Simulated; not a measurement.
# NbLa3, r2SCAN: a self-consistent calculation at fixed positions

Program: an electronic-structure code (development build), plane waves with its own PAW datasets. The cell is a known structure type with other elements put in, then strained and with its atoms displaced. It was generated, and needn't be a real material.

## Input

Lengths are in Å, energies in eV and positions fractional. Keys for the starting density, mixing and convergence are left out.

```yaml
crystal:
  lattice:
    - [4.806812, 0.001325, 0.030638]
    - [0.001325, 4.973264, -0.049707]
    - [0.030638, -0.049707, 4.938141]
  atoms:
    - { symbol: Nb, position: [0.043087, 0.994288, 0.99107] }
    - { symbol: La, position: [0.968226, 0.481748, 0.493306] }
    - { symbol: La, position: [0.48966, 0.986654, 0.497025] }
    - { symbol: La, position: [0.510803, 0.505755, 0.001395] }
kpoints:
  mp_grid: { grid: [4, 4, 4], shift: [0.0, 0.5, 0.0] }
magnetization:
  spin_polarized: false
scf:
  occupations: { method: cold, width: 0.202 }
  lower_state_search: "off"
hamiltonian:
  pseudopotentials: { kind: paw }
  xc: r2scan
basis:
  ecutwfc: 500
```

## Result

- Free energy: -23355.9438 eV per cell, -5838.9860 eV per atom (its zero depends on the PAW datasets)
- Energy extrapolated to zero smearing: -23355.9479 eV per cell
- Valence electrons: 46
- k-points at the start of the run: 32
- Spin: not polarised

Electrons near each atom are the smooth valence density's integral over a sphere (radii in Å: Nb 1.40, La 1.40). The spheres may overlap, only waves up to 11 Å⁻¹ are summed, and the values aren't ionic charges.

| Atom | Electrons |
|---|---|
| Nb 1 | 11.12 |
| La 2 | 8.37 |
| La 3 | 8.37 |
| La 4 | 8.37 |

Long-wave Fourier components of the smooth valence density, as its integral over the cell times exp(-iG·r), in electrons:

| h k l | d, Å | Re | Im |
|---|---|---|---|
| 0 1 0 | 4.973 | 2.77 | 0.40 |
| 0 0 1 | 4.937 | 2.75 | 0.06 |
| 1 0 0 | 4.806 | 2.31 | -1.27 |
| 0 1 -1 | 3.539 | 2.81 | 0.02 |
| 0 1 1 | 3.469 | 2.75 | 1.20 |
| 1 0 1 | 3.466 | 2.79 | -2.07 |
| 1 1 0 | 3.457 | 2.88 | -4.58 |
| 1 -1 0 | 3.455 | 2.48 | -2.84 |
| 1 0 -1 | 3.422 | 2.47 | -2.75 |
| 1 -1 1 | 2.862 | 16.9 | -1.27 |
| 1 1 -1 | 2.838 | 16.5 | -0.73 |
| 1 1 1 | 2.825 | 16.4 | 0.30 |
| 1 -1 -1 | 2.800 | 16.1 | -2.25 |
| 0 2 0 | 2.486 | 13.3 | 1.25 |

This state isn't known to be the ground state.
